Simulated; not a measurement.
# O8Ba2YCu4, PBE +U: a self-consistent calculation at fixed positions

Program: an electronic-structure code (development build), plane waves with its own PAW datasets. The cell matches entry 1540335 of the Crystallography Open Database, at 1.002 times its volume per atom.

## Input

Lengths are in Å, energies in eV and positions fractional. Keys for the starting density, mixing and convergence are left out.

```yaml
crystal:
  lattice:
    - [-3.72529092, 0.0, 0.0]
    - [0.0, -1.90621041, 12.99653436]
    - [0.0, 1.90621041, 12.99653436]
  atoms:
    - { symbol: O, position: [0.5, 0.05434, 0.05434], spin: 0.0 }
    - { symbol: O, position: [0.5, 0.94566, 0.94566], spin: 0.0 }
    - { symbol: Ba, position: [0.5, 0.63261, 0.63261], spin: 0.0 }
    - { symbol: Ba, position: [0.5, 0.36739, 0.36739], spin: 0.0 }
    - { symbol: O, position: [0.0, 0.55478, 0.55478], spin: 0.0 }
    - { symbol: O, position: [0.0, 0.44522, 0.44522], spin: 0.0 }
    - { symbol: O, position: [0.0, 0.7156, 0.7156], spin: 0.0 }
    - { symbol: O, position: [0.0, 0.2844, 0.2844], spin: 0.0 }
    - { symbol: "Y", position: [0.5, 0.0, 0.0], spin: 0.0 }
    - { symbol: O, position: [0.0, 0.14355, 0.14355], spin: 0.0 }
    - { symbol: O, position: [0.0, 0.85645, 0.85645], spin: 0.0 }
    - { symbol: Cu, position: [0.0, 0.21284, 0.21284], spin: 1.0 }
    - { symbol: Cu, position: [0.0, 0.78716, 0.78716], spin: -1.0 }
    - { symbol: Cu, position: [0.0, 0.06764, 0.06764], spin: 1.0 }
    - { symbol: Cu, position: [0.0, 0.93236, 0.93236], spin: -1.0 }
kpoints:
  mp_grid: { grid: [5, 5, 5], shift: [0.5, 0.0, 0.0] }
magnetization:
  spin_polarized: true
scf:
  occupations: { method: fermi_dirac, width: 0.0111 }
hamiltonian:
  pseudopotentials: { kind: paw }
  xc: pbe
  hubbard:
    projectors: all-electron-ortho-atomic
    sites: [{ species: Cu, l: d, u_eff: 6.86 }]
total_charge: -2
basis:
  ecutwfc: 420
```

## Result

- Free energy: -46738.8105 eV per cell, -3115.9207 eV per atom (its zero depends on the PAW datasets)
- Energy extrapolated to zero smearing: -46738.8098 eV per cell
- Valence electrons: 157
- k-points at the start of the run: 27
- Spin: collinear
- Total spin moment of the cell: about -0.1 μB

Electrons near each atom are the smooth valence density's integral over a sphere (radii in Å: O 0.95, Ba 1.40, Y 1.40, Cu 1.40). The spheres may overlap, only waves up to 11 Å⁻¹ are summed, and the values aren't ionic charges. The spin moments are the program's own, from other spheres that don't overlap.

| Atom | Electrons | Spin moment, μB |
|---|---|---|
| O 1 | 6.48 | 0.00 |
| O 2 | 6.48 | 0.00 |
| Ba 3 | 7.56 | 0.00 |
| Ba 4 | 7.56 | 0.00 |
| O 5 | 5.69 | 0.00 |
| O 6 | 5.69 | 0.00 |
| O 7 | 5.73 | -0.02 |
| O 8 | 5.73 | -0.02 |
| Y 9 | 13.74 | 0.00 |
| O 10 | 5.78 | 0.00 |
| O 11 | 5.78 | 0.00 |
| Cu 12 | 19.92 | -0.04 |
| Cu 13 | 19.92 | -0.04 |
| Cu 14 | 20.13 | 0.00 |
| Cu 15 | 20.13 | 0.00 |

Long-wave Fourier components of the smooth valence density, as its integral over the cell times exp(-iG·r), in electrons:

| h k l | d, Å | Re | Im |
|---|---|---|---|
| 0 1 1 | 12.996 | 4.78 | 0.00 |
| 0 2 2 | 6.498 | 12.3 | 0.00 |
| 0 3 3 | 4.332 | -28.2 | 0.00 |
| 0 0 1 | 3.772 | 40.2 | 0.00 |
| 0 1 0 | 3.772 | 40.2 | 0.00 |
| 1 0 0 | 3.725 | 68.0 | 0.00 |
| 1 1 1 | 3.581 | -23.6 | 0.00 |
| 1 -1 -1 | 3.581 | -23.6 | 0.00 |
| 0 1 2 | 3.490 | -0.48 | 0.00 |
| 0 2 1 | 3.490 | -0.48 | 0.00 |
| 0 4 4 | 3.249 | -38.0 | 0.00 |
| 1 2 2 | 3.232 | 13.5 | 0.00 |
| 1 -2 -2 | 3.232 | 13.5 | 0.00 |
| 0 2 3 | 3.074 | 11.1 | 0.00 |

This state isn't known to be the ground state.
